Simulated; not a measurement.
# Ca3Al7Ag2, a composed functional: a self-consistent calculation at fixed positions

Program: an electronic-structure code (development build), plane waves with its own PAW datasets. The cell is strained, with displaced atoms. It was generated, and needn't be a real material.

## Input

Lengths are in Å, energies in eV and positions fractional. Keys for the starting density, mixing and convergence are left out.

```yaml
crystal:
  lattice:
    - [2.745762, 4.861936, 0.166571]
    - [-2.783831, 4.883916, 0.164232]
    - [0.016409, -2.94484, 8.897149]
  atoms:
    - { symbol: Ca, position: [0.168766, 0.175248, 0.433267] }
    - { symbol: Ca, position: [0.820356, 0.80178, 0.577633] }
    - { symbol: Al, position: [0.594516, 0.581125, 0.246324] }
    - { symbol: Al, position: [0.100222, 0.55814, 0.243971] }
    - { symbol: Al, position: [0.594741, 0.078134, 0.243656] }
    - { symbol: Al, position: [0.901563, 0.364514, 0.735439] }
    - { symbol: Al, position: [0.395322, 0.429571, 0.708369] }
    - { symbol: Al, position: [0.490291, 0.903945, 0.728013] }
    - { symbol: Al, position: [0.52919, 0.445059, 0.514394] }
    - { symbol: Ca, position: [0.851747, 0.090316, 0.997411] }
    - { symbol: Ag, position: [0.33652, 0.361114, 0.019805] }
    - { symbol: Ag, position: [0.69658, 0.595564, 0.971696] }
kpoints:
  mp_grid: { grid: [4, 4, 2], shift: [0.5, 0.5, 0.5] }
magnetization:
  spin_polarized: false
scf:
  occupations: { method: cold, width: 0.0326 }
  lower_state_search: "off"
hamiltonian:
  pseudopotentials: { kind: paw }
  xc: { exchange: r2scan, correlation: pbesol }
basis:
  ecutwfc: 500
```

## Result

- Free energy: -24495.1828 eV per cell, -2041.2652 eV per atom (its zero depends on the PAW datasets)
- Energy extrapolated to zero smearing: -24495.1829 eV per cell
- Valence electrons: 89
- k-points at the start of the run: 16
- Spin: not polarised

Electrons near each atom are the smooth valence density's integral over a sphere (radii in Å: Ca 1.40, Al 1.40, Ag 1.40). The spheres may overlap, only waves up to 11 Å⁻¹ are summed, and the values aren't ionic charges.

| Atom | Electrons |
|---|---|
| Ca 1 | 8.58 |
| Ca 2 | 8.73 |
| Al 3 | 2.09 |
| Al 4 | 2.14 |
| Al 5 | 2.11 |
| Al 6 | 2.24 |
| Al 7 | 2.33 |
| Al 8 | 2.22 |
| Al 9 | 2.39 |
| Ca 10 | 8.62 |
| Ag 11 | 18.26 |
| Ag 12 | 18.24 |

Long-wave Fourier components of the smooth valence density, as its integral over the cell times exp(-iG·r), in electrons:

| h k l | d, Å | Re | Im |
|---|---|---|---|
| 0 0 1 | 8.992 | 24.8 | 1.80 |
| 0 1 0 | 4.775 | -15.5 | -7.87 |
| 1 0 0 | 4.745 | -6.67 | 8.82 |
| 1 1 -1 | 4.732 | 2.88 | 3.82 |
| 1 1 0 | 4.678 | -12.0 | 1.79 |
| 0 1 -1 | 4.496 | -12.5 | -5.62 |
| 0 0 2 | 4.496 | 39.1 | -0.88 |
| 1 0 -1 | 4.466 | -3.66 | 7.23 |
| 0 1 1 | 3.985 | -26.5 | -7.37 |
| 1 0 1 | 3.971 | -21.4 | 6.55 |
| 1 1 -2 | 3.825 | -21.4 | 0.47 |
| 1 1 1 | 3.741 | 5.73 | 2.41 |
| 0 1 -2 | 3.539 | -14.4 | -6.35 |
| 1 0 -2 | 3.523 | -4.43 | 3.89 |

This state isn't known to be the ground state.
